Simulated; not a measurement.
# BaSm2NiO5, PBE: a self-consistent calculation at fixed positions

Program: an electronic-structure code (development build), plane waves with its own PAW datasets. The cell is strained, with displaced atoms. It was generated, and needn't be a real material.

## Input

Lengths are in Å, energies in eV and positions fractional. Keys for the starting density, mixing and convergence are left out.

```yaml
crystal:
  lattice:
    - [-0.024537, 6.043128, -0.004687]
    - [3.862357, -0.015897, -0.011951]
    - [1.937058, 3.018227, -6.020337]
  atoms:
    - { symbol: Ba, position: [0.006812, 0.983323, 0.001036] }
    - { symbol: Sm, position: [0.725803, 0.210438, 0.577193] }
    - { symbol: Sm, position: [0.304913, 0.827615, 0.410032] }
    - { symbol: Ni, position: [0.49915, 0.482227, 0.015981] }
    - { symbol: O, position: [0.11277, 0.337908, 0.306114] }
    - { symbol: O, position: [0.600527, 0.373302, 0.296776] }
    - { symbol: O, position: [0.904586, 0.640081, 0.705084] }
    - { symbol: O, position: [0.408144, 0.602522, 0.716004] }
    - { symbol: O, position: [0.497888, 0.986303, 0.010905] }
kpoints:
  mp_grid: { grid: [4, 5, 3], shift: [0.5, 0.5, 0.5] }
magnetization:
  spin_polarized: false
scf:
  occupations: { method: fermi_dirac }
  lower_state_search: "off"
hamiltonian:
  pseudopotentials: { kind: paw }
  xc: pbe
basis:
  ecutwfc: 420
```

## Result

- Free energy: -31116.3056 eV per cell, -3457.3673 eV per atom (its zero depends on the PAW datasets)
- Energy extrapolated to zero smearing: -31115.5439 eV per cell
- Valence electrons: 90
- k-points at the start of the run: 30
- Spin: not polarised

Electrons near each atom are the smooth valence density's integral over a sphere (radii in Å: Ba 1.40, Sm 1.40, Ni 1.38, O 0.95). The spheres may overlap, only waves up to 11 Å⁻¹ are summed, and the values aren't ionic charges.

| Atom | Electrons |
|---|---|
| Ba 1 | 7.33 |
| Sm 2 | 13.71 |
| Sm 3 | 13.72 |
| Ni 4 | 17.69 |
| O 5 | 5.61 |
| O 6 | 5.59 |
| O 7 | 5.57 |
| O 8 | 5.55 |
| O 9 | 5.66 |

Long-wave Fourier components of the smooth valence density, as its integral over the cell times exp(-iG·r), in electrons:

| h k l | d, Å | Re | Im |
|---|---|---|---|
| 0 0 1 | 6.012 | 0.13 | -2.73 |
| 1 0 1 | 5.403 | -22.7 | 2.17 |
| 1 0 0 | 5.396 | -21.6 | -0.09 |
| 0 1 1 | 3.684 | -12.3 | -0.27 |
| 0 1 0 | 3.671 | -11.1 | -2.57 |
| 1 0 2 | 3.342 | 0.78 | 2.79 |
| 1 0 -1 | 3.338 | -1.68 | -3.98 |
| 1 -1 0 | 3.267 | -2.92 | -2.44 |
| 1 1 1 | 3.242 | -6.31 | 3.53 |
| 2 0 1 | 3.022 | 20.6 | -2.21 |
| 0 0 2 | 3.006 | 14.6 | -1.54 |
| 1 -1 -1 | 2.875 | 26.6 | -0.53 |
| 1 -1 1 | 2.865 | 24.4 | -1.81 |
| 1 1 2 | 2.861 | 27.1 | -3.02 |

This state isn't known to be the ground state.
